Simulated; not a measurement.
# Zr2S2, PBE: a self-consistent calculation at fixed positions

Program: an electronic-structure code (development build), plane waves with its own PAW datasets. The cell is strained, with displaced atoms. It was generated, and needn't be a real material.

## Input

Lengths are in Å, energies in eV and positions fractional. Keys for the starting density, mixing and convergence are left out.

```yaml
crystal:
  lattice:
    - [3.454893, -0.000608, 0.005153]
    - [-0.000608, 3.455675, -0.004762]
    - [0.009159, -0.008465, 6.125394]
  atoms:
    - { symbol: Zr, position: [0.947071, 0.544673, 0.225472] }
    - { symbol: Zr, position: [0.522545, 0.997787, 0.8291] }
    - { symbol: S, position: [0.965639, 0.536222, 0.711265] }
    - { symbol: S, position: [0.525359, 0.027428, 0.316345] }
kpoints:
  mp_grid: { grid: [5, 5, 3], shift: [0.5, 0.5, 0.5] }
magnetization:
  spin_polarized: false
scf:
  occupations: { method: fermi_dirac }
  lower_state_search: "off"
hamiltonian:
  pseudopotentials: { kind: paw }
  xc: pbe
basis:
  ecutwfc: 420
```

## Result

- Free energy: -10176.5536 eV per cell, -2544.1384 eV per atom (its zero depends on the PAW datasets)
- Energy extrapolated to zero smearing: -10176.5322 eV per cell
- Valence electrons: 36
- k-points at the start of the run: 38
- Spin: not polarised

Electrons near each atom are the smooth valence density's integral over a sphere (radii in Å: Zr 1.40, S 1.32). The spheres may overlap, only waves up to 11 Å⁻¹ are summed, and the values aren't ionic charges.

| Atom | Electrons |
|---|---|
| Zr 1 | 10.32 |
| Zr 2 | 10.22 |
| S 3 | 5.64 |
| S 4 | 5.72 |

Long-wave Fourier components of the smooth valence density, as its integral over the cell times exp(-iG·r), in electrons:

| h k l | d, Å | Re | Im |
|---|---|---|---|
| 0 0 1 | 6.125 | 3.11 | -0.81 |
| 0 1 0 | 3.456 | 0.29 | 2.23 |
| 1 0 0 | 3.455 | -0.32 | 4.55 |
| 0 0 2 | 3.063 | -13.3 | 3.99 |
| 0 1 -1 | 3.013 | 0.99 | -5.60 |
| 1 0 1 | 3.013 | -0.48 | -5.38 |
| 0 1 1 | 3.006 | 2.07 | 6.30 |
| 1 0 -1 | 3.005 | -2.55 | 6.19 |
| 1 -1 0 | 2.444 | -11.2 | -2.61 |
| 1 1 0 | 2.443 | -12.1 | 0.90 |
| 1 0 2 | 2.295 | -1.87 | -8.35 |
| 0 1 -2 | 2.295 | 1.15 | -7.58 |
| 0 1 2 | 2.289 | 2.39 | 5.02 |
| 1 0 -2 | 2.288 | -1.59 | 4.13 |

This state isn't known to be the ground state.
